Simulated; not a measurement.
# Yb2N2, r2SCAN: a self-consistent calculation at fixed positions

Program: an electronic-structure code (development build), plane waves with its own PAW datasets. The cell is a known structure type with other elements put in, at an estimated volume. It was generated, and needn't be a real material.

## Input

Lengths are in Å, energies in eV and positions fractional. Keys for the starting density, mixing and convergence are left out.

```yaml
crystal:
  lattice:
    - [2.35396774, 2.35396774, 0.0]
    - [-2.35396774, 2.35396774, 0.0]
    - [0.0, 0.0, 4.70793547]
  atoms:
    - { symbol: Yb, position: [0.0, 0.0, 0.0], spin: 1.0 }
    - { symbol: Yb, position: [0.5, 0.5, 0.5], spin: 1.0 }
    - { symbol: "N", position: [0.0, 0.0, 0.5] }
    - { symbol: "N", position: [0.5, 0.5, 0.0] }
kpoints:
  mp_grid: { grid: [5, 5, 4], shift: [0.5, 0.5, 0.0] }
magnetization:
  spin_polarized: true
scf:
  occupations: { method: gaussian, width: 0.0105 }
hamiltonian:
  pseudopotentials: { kind: paw }
  xc: r2scan
basis:
  ecutwfc: 500
```

## Result

- Free energy: -28387.5251 eV per cell, -7096.8813 eV per atom (its zero depends on the PAW datasets)
- Energy extrapolated to zero smearing: -28387.5248 eV per cell
- Valence electrons: 58
- k-points at the start of the run: 51 (the crystal's symmetry wasn't imposed)
- Spin: collinear
- Total spin moment of the cell: about 1.8 μB

Electrons near each atom are the smooth valence density's integral over a sphere (radii in Å: Yb 1.40, N 1.02). The spheres may overlap, only waves up to 11 Å⁻¹ are summed, and the values aren't ionic charges. The spin moments are the program's own, from other spheres that don't overlap.

| Atom | Electrons | Spin moment, μB |
|---|---|---|
| Yb 1 | 22.25 | 0.85 |
| Yb 2 | 22.25 | 0.85 |
| N 3 | 4.95 | 0.06 |
| N 4 | 4.95 | 0.06 |

Long-wave Fourier components of the smooth valence density, as its integral over the cell times exp(-iG·r), in electrons:

| h k l | d, Å | Re | Im |
|---|---|---|---|
| 0 1 1 | 2.718 | 24.2 | 0.00 |
| 0 1 -1 | 2.718 | 24.2 | 0.00 |
| 1 0 1 | 2.718 | 24.2 | 0.00 |
| 1 0 -1 | 2.718 | 24.2 | 0.00 |
| 1 1 0 | 2.354 | 33.0 | 0.00 |
| 1 -1 0 | 2.354 | 33.0 | 0.00 |
| 0 0 2 | 2.354 | 33.0 | 0.00 |
| 0 2 0 | 1.665 | 21.3 | 0.00 |
| 2 0 0 | 1.665 | 21.3 | 0.00 |
| 1 1 2 | 1.665 | 21.3 | 0.00 |
| 1 1 -2 | 1.665 | 21.3 | 0.00 |
| 1 -1 2 | 1.665 | 21.3 | 0.00 |
| 1 -1 -2 | 1.665 | 21.3 | 0.00 |
| 0 2 1 | 1.569 | 0.03 | 0.00 |

This state isn't known to be the ground state.
